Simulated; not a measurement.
# NiTl2Cl6, a composed functional: a self-consistent calculation at fixed positions

Program: an electronic-structure code (development build), plane waves with its own PAW datasets. The cell is a known structure type with other elements put in, then strained and with its atoms displaced. It was generated, and needn't be a real material.

## Input

Lengths are in Å, energies in eV and positions fractional. Keys for the starting density, mixing and convergence are left out.

```yaml
crystal:
  lattice:
    - [0.138654, 4.913132, 4.890152]
    - [4.837862, 0.059074, 4.969732]
    - [4.881463, 5.036313, 0.015473]
  atoms:
    - { symbol: Ni, position: [0.977628, 0.996791, 0.024763] }
    - { symbol: Tl, position: [0.251896, 0.236877, 0.26205] }
    - { symbol: Tl, position: [0.747073, 0.746096, 0.752042] }
    - { symbol: Cl, position: [0.745409, 0.249452, 0.223542] }
    - { symbol: Cl, position: [0.235969, 0.766314, 0.235936] }
    - { symbol: Cl, position: [0.223329, 0.767407, 0.767605] }
    - { symbol: Cl, position: [0.770702, 0.231647, 0.750888] }
    - { symbol: Cl, position: [0.228573, 0.240287, 0.777019] }
    - { symbol: Cl, position: [0.776725, 0.78054, 0.223136] }
kpoints:
  mp_grid: { grid: [3, 3, 3], shift: [0.5, 0.5, 0.0] }
magnetization:
  spin_polarized: false
scf:
  occupations: { method: cold, width: 0.178 }
  lower_state_search: "off"
hamiltonian:
  pseudopotentials: { kind: paw }
  xc: { exchange: slater, correlation: none }
total_charge: -2
basis:
  ecutwfc: 420
```

## Result

- Free energy: -33576.8809 eV per cell, -3730.7645 eV per atom (its zero depends on the PAW datasets)
- Energy extrapolated to zero smearing: -33576.8724 eV per cell
- Valence electrons: 88
- k-points at the start of the run: 14
- Spin: not polarised

Electrons near each atom are the smooth valence density's integral over a sphere (radii in Å: Ni 1.38, Tl 1.40, Cl 1.28). The spheres may overlap, only waves up to 11 Å⁻¹ are summed, and the values aren't ionic charges.

| Atom | Electrons |
|---|---|
| Ni 1 | 18.15 |
| Tl 2 | 11.12 |
| Tl 3 | 11.13 |
| Cl 4 | 6.24 |
| Cl 5 | 6.19 |
| Cl 6 | 6.18 |
| Cl 7 | 6.18 |
| Cl 8 | 6.16 |
| Cl 9 | 6.32 |

Long-wave Fourier components of the smooth valence density, as its integral over the cell times exp(-iG·r), in electrons:

| h k l | d, Å | Re | Im |
|---|---|---|---|
| 1 1 1 | 5.723 | 20.0 | 0.11 |
| 0 0 1 | 5.697 | 19.6 | -2.39 |
| 0 1 0 | 5.629 | 20.3 | 0.21 |
| 1 0 0 | 5.508 | 19.5 | 2.27 |
| 1 0 1 | 4.942 | 7.16 | 1.52 |
| 1 1 0 | 4.921 | 7.43 | 2.63 |
| 0 1 1 | 4.787 | 7.15 | -2.26 |
| 0 1 -1 | 3.511 | 21.9 | 4.23 |
| 1 1 2 | 3.505 | 21.9 | -4.78 |
| 1 2 1 | 3.466 | 22.1 | 2.71 |
| 2 1 1 | 3.464 | 21.8 | 4.51 |
| 1 0 -1 | 3.398 | 21.5 | 3.97 |
| 1 -1 0 | 3.376 | 21.6 | 0.35 |
| 1 0 2 | 3.008 | 15.7 | -2.29 |

This state isn't known to be the ground state.
